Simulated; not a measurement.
# Os4S8, a composed functional: a self-consistent calculation at fixed positions

Program: an electronic-structure code (development build), plane waves with its own PAW datasets. The cell matches entry 9015736 of the Crystallography Open Database, at 0.965 times its volume per atom.

## Input

Lengths are in Å, energies in eV and positions fractional. Keys for the starting density, mixing and convergence are left out.

```yaml
crystal:
  lattice:
    - [5.57361134, 0.0, 0.0]
    - [0.0, 5.57361134, 0.0]
    - [0.0, 0.0, 5.57361134]
  atoms:
    - { symbol: Os, position: [0.0, 0.0, 0.0] }
    - { symbol: Os, position: [0.5, 0.0, 0.5] }
    - { symbol: Os, position: [0.5, 0.5, 0.0] }
    - { symbol: Os, position: [0.0, 0.5, 0.5] }
    - { symbol: S, position: [0.625, 0.625, 0.625] }
    - { symbol: S, position: [0.875, 0.375, 0.125] }
    - { symbol: S, position: [0.125, 0.875, 0.375] }
    - { symbol: S, position: [0.375, 0.125, 0.875] }
    - { symbol: S, position: [0.375, 0.375, 0.375] }
    - { symbol: S, position: [0.125, 0.625, 0.875] }
    - { symbol: S, position: [0.875, 0.125, 0.625] }
    - { symbol: S, position: [0.625, 0.875, 0.125] }
kpoints:
  mp_grid: { grid: [3, 3, 3], shift: [0.5, 0.5, 0.5] }
magnetization:
  spin_polarized: false
scf:
  occupations: { method: fermi_dirac }
  lower_state_search: "off"
hamiltonian:
  pseudopotentials: { kind: paw }
  xc: { exchange: { slater: 0.38, rpw86: 0.62 }, correlation: lyp }
basis:
  ecutwfc: 420
```

## Result

- Free energy: -52281.0428 eV per cell, -4356.7536 eV per atom (its zero depends on the PAW datasets)
- Energy extrapolated to zero smearing: -52281.0197 eV per cell
- Valence electrons: 112
- k-points at the start of the run: 4
- Spin: not polarised

Electrons near each atom are the smooth valence density's integral over a sphere (radii in Å: Os 1.40, S 1.32). The spheres may overlap, only waves up to 11 Å⁻¹ are summed, and the values aren't ionic charges.

| Atom | Electrons |
|---|---|
| Os 1 | 15.44 |
| Os 2 | 15.44 |
| Os 3 | 15.44 |
| Os 4 | 15.44 |
| S 5 | 5.78 |
| S 6 | 5.78 |
| S 7 | 5.78 |
| S 8 | 5.78 |
| S 9 | 5.78 |
| S 10 | 5.78 |
| S 11 | 5.78 |
| S 12 | 5.78 |

Long-wave Fourier components of the smooth valence density, as its integral over the cell times exp(-iG·r), in electrons:

| h k l | d, Å | Re | Im |
|---|---|---|---|
| 1 1 1 | 3.218 | 30.8 | 0.00 |
| 1 1 -1 | 3.218 | 30.8 | 0.00 |
| 1 -1 1 | 3.218 | 30.8 | 0.00 |
| 1 -1 -1 | 3.218 | 30.8 | 0.00 |
| 0 0 2 | 2.787 | 33.7 | 0.00 |
| 0 2 0 | 2.787 | 33.7 | 0.00 |
| 2 0 0 | 2.787 | 33.7 | 0.00 |
| 0 2 1 | 2.493 | 9.94 | 0.00 |
| 0 2 -1 | 2.493 | -9.94 | 0.00 |
| 1 0 2 | 2.493 | 9.94 | 0.00 |
| 1 0 -2 | 2.493 | -9.94 | 0.00 |
| 2 1 0 | 2.493 | 9.94 | 0.00 |
| 2 -1 0 | 2.493 | -9.94 | 0.00 |
| 1 1 2 | 2.275 | -5.59 | 0.00 |

This state isn't known to be the ground state.
